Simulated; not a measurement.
# Mg4Er4, PBE: a self-consistent calculation at fixed positions

Program: an electronic-structure code (development build), plane waves with its own PAW datasets. The cell is a crystal's, with a point defect. It was generated, and needn't be a real material.

## Input

Lengths are in Å, energies in eV and positions fractional. Keys for the starting density, mixing and convergence are left out.

```yaml
crystal:
  lattice:
    - [7.650998, 3.805609, -0.010249]
    - [-0.004894, 7.621006, 0.017584]
    - [-0.009521, 0.008792, 3.797019]
  atoms:
    - { symbol: Mg, position: [0.212732, 0.19588, 0.530559] }
    - { symbol: Mg, position: [0.264076, 0.622415, 0.640306] }
    - { symbol: Er, position: [0.773817, 0.373218, 0.487542] }
    - { symbol: Mg, position: [0.750949, 0.859646, 0.52005] }
    - { symbol: Er, position: [0.051455, 0.000284, 0.955223] }
    - { symbol: Er, position: [0.946078, 0.543514, 0.020178] }
    - { symbol: Er, position: [0.512868, 0.253313, 0.982291] }
    - { symbol: Mg, position: [0.470551, 0.817304, 0.968994] }
kpoints:
  mp_grid: { grid: [3, 3, 5], shift: [0.5, 0.0, 0.0] }
magnetization:
  spin_polarized: false
scf:
  occupations: { method: fermi_dirac }
  lower_state_search: "off"
hamiltonian:
  pseudopotentials: { kind: paw }
  xc: pbe
basis:
  ecutwfc: 420
```

## Result

- Free energy: -56038.5178 eV per cell, -7004.8147 eV per atom (its zero depends on the PAW datasets)
- Energy extrapolated to zero smearing: -56037.4192 eV per cell
- Valence electrons: 128
- k-points at the start of the run: 23
- Spin: not polarised

Electrons near each atom are the smooth valence density's integral over a sphere (radii in Å: Mg 1.40, Er 1.40). The spheres may overlap, only waves up to 11 Å⁻¹ are summed, and the values aren't ionic charges.

| Atom | Electrons |
|---|---|
| Mg 1 | 8.96 |
| Mg 2 | 8.91 |
| Er 3 | 20.10 |
| Mg 4 | 8.94 |
| Er 5 | 20.03 |
| Er 6 | 20.10 |
| Er 7 | 19.99 |
| Mg 8 | 8.82 |

Long-wave Fourier components of the smooth valence density, as the integral over the cell of the density times exp(-iG·r), in electrons:

| h k l | d, Å | Re | Im |
|---|---|---|---|
| 1 0 0 | 7.653 | 13.5 | 11.3 |
| 0 1 0 | 6.826 | -7.60 | -15.7 |
| 1 1 0 | 6.819 | 3.05 | -5.82 |
| 1 -1 0 | 4.242 | -8.27 | -25.7 |
| 2 1 0 | 4.237 | 4.01 | -25.3 |
| 2 0 0 | 3.827 | 11.4 | 3.46 |
| 1 2 0 | 3.811 | 16.4 | -9.71 |
| 0 0 1 | 3.797 | 19.5 | 13.1 |
| 0 2 0 | 3.413 | 1.01 | 8.85 |
| 2 2 0 | 3.409 | 7.14 | -8.97 |
| 1 0 -1 | 3.408 | -7.13 | -9.42 |
| 1 0 1 | 3.395 | 12.1 | -11.9 |
| 0 1 1 | 3.327 | 6.53 | 8.82 |
| 1 1 1 | 3.320 | -6.00 | 18.4 |

This state isn't known to be the ground state. Spin polarisation was switched off, and a magnetic state may lie much lower.
